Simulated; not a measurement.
# CeSr11O12, r2SCAN +U: a self-consistent calculation at fixed positions

Program: an electronic-structure code (development build), plane waves with its own PAW datasets. The cell is a crystal's, with a point defect. It was generated, and needn't be a real material.

## Input

Lengths are in Å, energies in eV and positions fractional. Keys for the starting density, mixing and convergence are left out.

```yaml
crystal:
  lattice:
    - [0.0, 5.10855835, 5.10855835]
    - [5.10855835, 0.0, 5.10855835]
    - [7.66283753, 7.66283753, 0.0]
  atoms:
    - { symbol: Ce, position: [0.0, 0.0, 0.0], spin: 1.0 }
    - { symbol: Sr, position: [0.0, 0.0, 0.333333333] }
    - { symbol: Sr, position: [0.0, 0.0, 0.666666667] }
    - { symbol: Sr, position: [0.0, 0.5, 0.0] }
    - { symbol: Sr, position: [0.0, 0.5, 0.333333333] }
    - { symbol: Sr, position: [0.0, 0.5, 0.666666667] }
    - { symbol: Sr, position: [0.5, 0.0, 0.0] }
    - { symbol: Sr, position: [0.5, 0.0, 0.333333333] }
    - { symbol: Sr, position: [0.5, 0.0, 0.666666667] }
    - { symbol: Sr, position: [0.5, 0.5, 0.0] }
    - { symbol: Sr, position: [0.5, 0.5, 0.333333333] }
    - { symbol: Sr, position: [0.5, 0.5, 0.666666667] }
    - { symbol: O, position: [0.25, 0.25, 0.166666667] }
    - { symbol: O, position: [0.25, 0.25, 0.5] }
    - { symbol: O, position: [0.263073643, 0.263073643, 0.824617571] }
    - { symbol: O, position: [0.263073643, 0.736926357, 0.175382429] }
    - { symbol: O, position: [0.25, 0.75, 0.5] }
    - { symbol: O, position: [0.263073643, 0.736926357, 0.824617571] }
    - { symbol: O, position: [0.736926357, 0.263073643, 0.175382429] }
    - { symbol: O, position: [0.75, 0.25, 0.5] }
    - { symbol: O, position: [0.736926357, 0.263073643, 0.824617571] }
    - { symbol: O, position: [0.736926357, 0.736926357, 0.175382429] }
    - { symbol: O, position: [0.75, 0.75, 0.5] }
    - { symbol: O, position: [0.75, 0.75, 0.833333333] }
kpoints:
  mp_grid: { grid: [3, 3, 2], shift: [0.0, 0.0, 0.0] }
magnetization:
  spin_polarized: true
scf:
  occupations: { method: fermi_dirac }
hamiltonian:
  pseudopotentials: { kind: paw }
  xc: r2scan
  hubbard:
    projectors: all-electron-ortho-atomic
    sites: [{ species: Ce, l: f, u_eff: 3.83 }]
basis:
  ecutwfc: 500
total_charge: 1
```

## Result

- Free energy: -52568.6681 eV per cell, -2190.3612 eV per atom (its zero depends on the PAW datasets)
- Energy extrapolated to zero smearing: -52568.6681 eV per cell
- Valence electrons: 193
- k-points at the start of the run: 8
- Spin: collinear
- Total spin moment of the cell: about 1.0 μB

Electrons near each atom are the smooth valence density's integral over a sphere (radii in Å: Ce 1.40, Sr 1.40, O 0.95). The spheres may overlap, only waves up to 11 Å⁻¹ are summed, and the values aren't ionic charges. The spin moments are the program's own, from other spheres that don't overlap.

| Atom | Electrons | Spin moment, μB |
|---|---|---|
| Ce 1 | 9.16 | 0.98 |
| Sr 2 | 8.15 | 0.00 |
| Sr 3 | 8.15 | 0.00 |
| Sr 4 | 8.15 | 0.00 |
| Sr 5 | 8.14 | 0.00 |
| Sr 6 | 8.14 | 0.00 |
| Sr 7 | 8.15 | 0.00 |
| Sr 8 | 8.14 | 0.00 |
| Sr 9 | 8.14 | 0.00 |
| Sr 10 | 8.15 | 0.00 |
| Sr 11 | 8.20 | 0.00 |
| Sr 12 | 8.20 | 0.00 |
| O 13 | 5.67 | 0.00 |
| O 14 | 5.67 | 0.00 |
| O 15 | 5.66 | -0.01 |
| O 16 | 5.66 | -0.01 |
| O 17 | 5.67 | 0.00 |
| O 18 | 5.66 | -0.01 |
| O 19 | 5.66 | -0.01 |
| O 20 | 5.67 | 0.00 |
| O 21 | 5.66 | -0.01 |
| O 22 | 5.66 | -0.01 |
| O 23 | 5.67 | 0.00 |
| O 24 | 5.67 | 0.00 |

Eigenvalues of the Hubbard occupation matrices (spin up; spin down):

- Ce 1 4f: 0.01 0.01 0.01 0.02 0.02 0.02 1.00; 0.00 0.01 0.01 0.01 0.01 0.01 0.01

Long-wave Fourier components of the smooth valence density, as its integral over the cell times exp(-iG·r), in electrons:

| h k l | d, Å | Re | Im |
|---|---|---|---|
| 0 0 1 | 8.848 | -0.42 | 0.00 |
| 1 1 1 | 6.257 | -1.15 | 0.00 |
| 0 1 1 | 5.899 | -0.05 | 0.00 |
| 1 0 1 | 5.899 | -0.05 | 0.00 |
| 0 1 0 | 5.899 | -1.86 | 0.00 |
| 1 0 0 | 5.899 | -1.86 | 0.00 |
| 1 1 2 | 5.109 | -1.77 | 0.00 |
| 1 1 0 | 5.109 | 0.94 | 0.00 |
| 0 0 2 | 4.424 | -2.29 | 0.00 |
| 0 1 2 | 4.292 | 1.37 | 0.00 |
| 1 0 2 | 4.292 | 1.37 | 0.00 |
| 0 1 -1 | 4.292 | -0.84 | 0.00 |
| 1 0 -1 | 4.292 | -0.84 | 0.00 |
| 1 1 3 | 3.612 | 0.60 | 0.00 |

This state isn't known to be the ground state. An open f shell has many self-consistent states, and a run often ends in a higher one.
